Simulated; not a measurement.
# Pb2Co2O6, PBE +U: a self-consistent calculation at fixed positions

Program: an electronic-structure code (development build), plane waves with its own PAW datasets. The cell is a known structure type with other elements put in, at an estimated volume. It was generated, and needn't be a real material.

## Input

Lengths are in Å, energies in eV and positions fractional. Keys for the starting density, mixing and convergence are left out.

```yaml
crystal:
  lattice:
    - [7.6729725, 0.0, 0.0]
    - [0.0, 3.83648625, 0.0]
    - [0.0, 0.0, 4.10018936]
  atoms:
    - { symbol: Pb, position: [0.0, 0.0, 0.0] }
    - { symbol: Pb, position: [0.5, 0.0, 0.0] }
    - { symbol: Co, position: [0.25, 0.5, 0.541], spin: 3.0 }
    - { symbol: Co, position: [0.75, 0.5, 0.541], spin: 3.0 }
    - { symbol: O, position: [0.25, 0.5, 0.1148] }
    - { symbol: O, position: [0.75, 0.5, 0.1148] }
    - { symbol: O, position: [0.25, 0.0, 0.6208] }
    - { symbol: O, position: [0.75, 0.0, 0.6208] }
    - { symbol: O, position: [0.0, 0.5, 0.6208] }
    - { symbol: O, position: [0.5, 0.5, 0.6208] }
kpoints:
  mp_grid: { grid: [3, 5, 5], shift: [0.5, 0.5, 0.5] }
magnetization:
  spin_polarized: true
scf:
  occupations: { method: fermi_dirac }
  lower_state_search: full
hamiltonian:
  pseudopotentials: { kind: paw }
  xc: pbe
  hubbard:
    projectors: all-electron-ortho-atomic
    sites: [{ species: Co, l: d, u: 3.02, j: 0.66 }]
basis:
  ecutwfc: 420
```

## Result

- Free energy: -37460.0910 eV per cell, -3746.0091 eV per atom (its zero depends on the PAW datasets)
- Energy extrapolated to zero smearing: -37460.0031 eV per cell
- Valence electrons: 98
- k-points at the start of the run: 38 (the crystal's symmetry wasn't imposed)
- Spin: collinear, with every site's spin moment under 0.01 μB

Electrons near each atom are the smooth valence density's integral over a sphere (radii in Å: Pb 1.40, Co 1.39, O 0.95). The spheres may overlap, only waves up to 11 Å⁻¹ are summed, and the values aren't ionic charges.

| Atom | Electrons |
|---|---|
| Pb 1 | 11.77 |
| Pb 2 | 11.77 |
| Co 3 | 17.59 |
| Co 4 | 17.59 |
| O 5 | 5.60 |
| O 6 | 5.60 |
| O 7 | 5.61 |
| O 8 | 5.61 |
| O 9 | 5.61 |
| O 10 | 5.61 |

Long-wave Fourier components of the smooth valence density, as the integral over the cell of the density times exp(-iG·r), in electrons:

| h k l | d, Å | Re | Im |
|---|---|---|---|
| 0 0 1 | 4.100 | -15.3 | 14.5 |
| 0 1 0 | 3.837 | -19.2 | 0.00 |
| 2 0 0 | 3.837 | -19.2 | 0.00 |
| 0 1 1 | 2.801 | 30.6 | -0.45 |
| 0 1 -1 | 2.801 | 30.6 | 0.45 |
| 2 0 1 | 2.801 | 30.6 | -0.45 |
| 2 0 -1 | 2.801 | 30.6 | 0.45 |
| 2 1 0 | 2.713 | 28.5 | 0.00 |
| 2 -1 0 | 2.713 | 28.5 | 0.00 |
| 2 1 1 | 2.262 | 5.57 | -9.01 |
| 2 1 -1 | 2.262 | 5.57 | 9.01 |
| 2 -1 1 | 2.262 | 5.57 | -9.01 |
| 2 -1 -1 | 2.262 | 5.57 | 9.01 |
| 0 0 2 | 2.050 | 27.4 | -28.1 |

This state isn't known to be the ground state.
